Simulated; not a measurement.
# ScMo4Cr8, PBEsol: a self-consistent calculation at fixed positions

Program: an electronic-structure code (development build), plane waves with its own PAW datasets. The cell is a known structure type with other elements put in, at an estimated volume. It was generated, and needn't be a real material.

## Input

Lengths are in Å, energies in eV and positions fractional. Keys for the starting density, mixing and convergence are left out.

```yaml
crystal:
  lattice:
    - [0.0, 0.0, 4.985357]
    - [4.319514, -4.319514, 2.492679]
    - [4.319514, 4.319514, -2.492679]
  atoms:
    - { symbol: Sc, position: [0.0, 0.0, 0.0] }
    - { symbol: Mo, position: [0.5, 0.0, 0.5] }
    - { symbol: Mo, position: [0.5, 0.5, 0.0] }
    - { symbol: Mo, position: [0.0, 0.0, 0.5] }
    - { symbol: Mo, position: [0.0, 0.5, 0.0] }
    - { symbol: Cr, position: [0.5, 0.781, 0.781] }
    - { symbol: Cr, position: [0.281, 0.219, 0.781] }
    - { symbol: Cr, position: [0.5, 0.219, 0.219] }
    - { symbol: Cr, position: [0.719, 0.781, 0.219] }
    - { symbol: Cr, position: [0.0, 0.3378, 0.3378] }
    - { symbol: Cr, position: [0.3378, 0.6622, 0.3378] }
    - { symbol: Cr, position: [0.0, 0.6622, 0.6622] }
    - { symbol: Cr, position: [0.6622, 0.3378, 0.6622] }
kpoints:
  mp_grid: { grid: [4, 3, 3], shift: [0.0, 0.5, 0.5] }
magnetization:
  spin_polarized: false
scf:
  occupations: { method: fermi_dirac }
  lower_state_search: "off"
hamiltonian:
  pseudopotentials: { kind: paw }
  xc: pbesol
basis:
  ecutwfc: 420
```

## Result

- Free energy: -48488.9206 eV per cell, -3729.9170 eV per atom (its zero depends on the PAW datasets)
- Energy extrapolated to zero smearing: -48488.6330 eV per cell
- Valence electrons: 179
- k-points at the start of the run: 14
- Spin: not polarised

Electrons near each atom are the smooth valence density's integral over a sphere (radii in Å: Sc 1.40, Mo 1.40, Cr 1.40). The spheres may overlap, only waves up to 11 Å⁻¹ are summed, and the values aren't ionic charges.

| Atom | Electrons |
|---|---|
| Sc 1 | 9.54 |
| Mo 2 | 13.29 |
| Mo 3 | 13.29 |
| Mo 4 | 13.29 |
| Mo 5 | 13.29 |
| Cr 6 | 13.82 |
| Cr 7 | 13.82 |
| Cr 8 | 13.82 |
| Cr 9 | 13.82 |
| Cr 10 | 13.55 |
| Cr 11 | 13.55 |
| Cr 12 | 13.55 |
| Cr 13 | 13.55 |

Long-wave Fourier components of the smooth valence density, as its integral over the cell times exp(-iG·r), in electrons:

| h k l | d, Å | Re | Im |
|---|---|---|---|
| 0 0 1 | 6.109 | -7.21 | 0.00 |
| 0 1 0 | 6.109 | -7.21 | 0.00 |
| 0 1 1 | 4.319 | -19.0 | 0.00 |
| 0 1 -1 | 4.319 | -19.0 | 0.00 |
| 1 0 0 | 4.318 | -8.15 | 0.00 |
| 1 0 -1 | 4.318 | -8.15 | 0.00 |
| 1 1 0 | 4.318 | -8.15 | 0.00 |
| 1 1 -1 | 4.318 | -8.15 | 0.00 |
| 0 0 2 | 3.054 | -14.4 | 0.00 |
| 0 2 0 | 3.054 | -14.4 | 0.00 |
| 1 0 1 | 3.054 | 1.83 | 0.00 |
| 1 0 -2 | 3.054 | 1.83 | 0.00 |
| 1 1 1 | 3.054 | 1.83 | 0.00 |
| 1 1 -2 | 3.054 | 1.83 | 0.00 |

This state isn't known to be the ground state.
